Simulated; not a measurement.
# Na3F6PH4Pt, PBEsol: a self-consistent calculation at fixed positions

Program: an electronic-structure code (development build), plane waves with its own PAW datasets. The cell is a stack of two films. It was generated, and needn't be a real material.

## Input

Lengths are in Å, energies in eV and positions fractional. Keys for the starting density, mixing and convergence are left out.

```yaml
crystal:
  lattice:
    - [5.150699, -0.075098, 0.040802]
    - [-2.527395, 4.477485, -0.084654]
    - [0.072382, -0.131639, 9.15507]
  atoms:
    - { symbol: Na, position: [0.507707, 0.1394, 0.309705] }
    - { symbol: F, position: [0.699907, 0.944529, 0.159534] }
    - { symbol: F, position: [0.130959, 0.97907, 0.150948] }
    - { symbol: F, position: [0.322272, 0.338129, 0.446595] }
    - { symbol: F, position: [0.903226, 0.361319, 0.434138] }
    - { symbol: F, position: [0.323, 0.76359, 0.44766] }
    - { symbol: F, position: [0.700094, 0.552483, 0.151881] }
    - { symbol: P, position: [0.841508, 0.806114, 0.045353] }
    - { symbol: H, position: [0.343089, 0.81783, 0.828674] }
    - { symbol: H, position: [0.904658, 0.398386, 0.848643] }
    - { symbol: H, position: [0.061311, 0.228475, 0.64898] }
    - { symbol: H, position: [0.482524, 0.638267, 0.659159] }
    - { symbol: Pt, position: [0.177981, 0.517011, 0.753319] }
    - { symbol: Na, position: [0.520617, 0.173837, 0.653911] }
    - { symbol: Na, position: [0.840542, 0.821746, 0.855156] }
kpoints:
  mp_grid: { grid: [4, 4, 2], shift: [0.5, 0.0, 0.5] }
magnetization:
  spin_polarized: false
scf:
  occupations: { method: fermi_dirac }
  lower_state_search: "off"
hamiltonian:
  pseudopotentials: { kind: paw }
  xc: pbesol
basis:
  ecutwfc: 420
```

## Result

- Free energy: -22408.0277 eV per cell, -1493.8685 eV per atom (its zero depends on the PAW datasets)
- Energy extrapolated to zero smearing: -22407.8588 eV per cell
- Valence electrons: 96
- k-points at the start of the run: 16
- Spin: not polarised

Electrons near each atom are the smooth valence density's integral over a sphere (radii in Å: Na 1.40, F 0.96, P 1.39, H 0.66, Pt 1.40). The spheres may overlap, only waves up to 11 Å⁻¹ are summed, and the values aren't ionic charges.

| Atom | Electrons |
|---|---|
| Na 1 | 8.69 |
| F 2 | 6.82 |
| F 3 | 6.80 |
| F 4 | 6.50 |
| F 5 | 6.49 |
| F 6 | 6.49 |
| F 7 | 6.88 |
| P 8 | 8.74 |
| H 9 | 0.80 |
| H 10 | 0.79 |
| H 11 | 0.69 |
| H 12 | 0.68 |
| Pt 13 | 17.63 |
| Na 14 | 8.27 |
| Na 15 | 9.13 |

Long-wave Fourier components of the smooth valence density, as its integral over the cell times exp(-iG·r), in electrons:

| h k l | d, Å | Re | Im |
|---|---|---|---|
| 0 0 1 | 9.151 | -6.16 | 0.66 |
| 0 0 2 | 4.576 | -15.8 | -0.32 |
| 1 -1 0 | 4.462 | -5.65 | 1.06 |
| 1 0 0 | 4.449 | -3.08 | -3.70 |
| 0 1 0 | 4.439 | -2.88 | -0.43 |
| 1 -1 1 | 4.056 | 5.34 | -7.97 |
| 0 1 -1 | 4.040 | 11.9 | 34.5 |
| 1 0 -1 | 4.002 | 0.11 | 7.03 |
| 1 0 1 | 4.000 | 23.3 | 25.0 |
| 1 -1 -1 | 3.967 | 32.1 | 2.69 |
| 0 1 1 | 3.950 | 4.52 | 2.78 |
| 1 -1 2 | 3.240 | -1.32 | -7.46 |
| 0 1 -2 | 3.233 | 1.34 | 7.93 |
| 1 0 -2 | 3.191 | -4.08 | -3.65 |

This state isn't known to be the ground state.
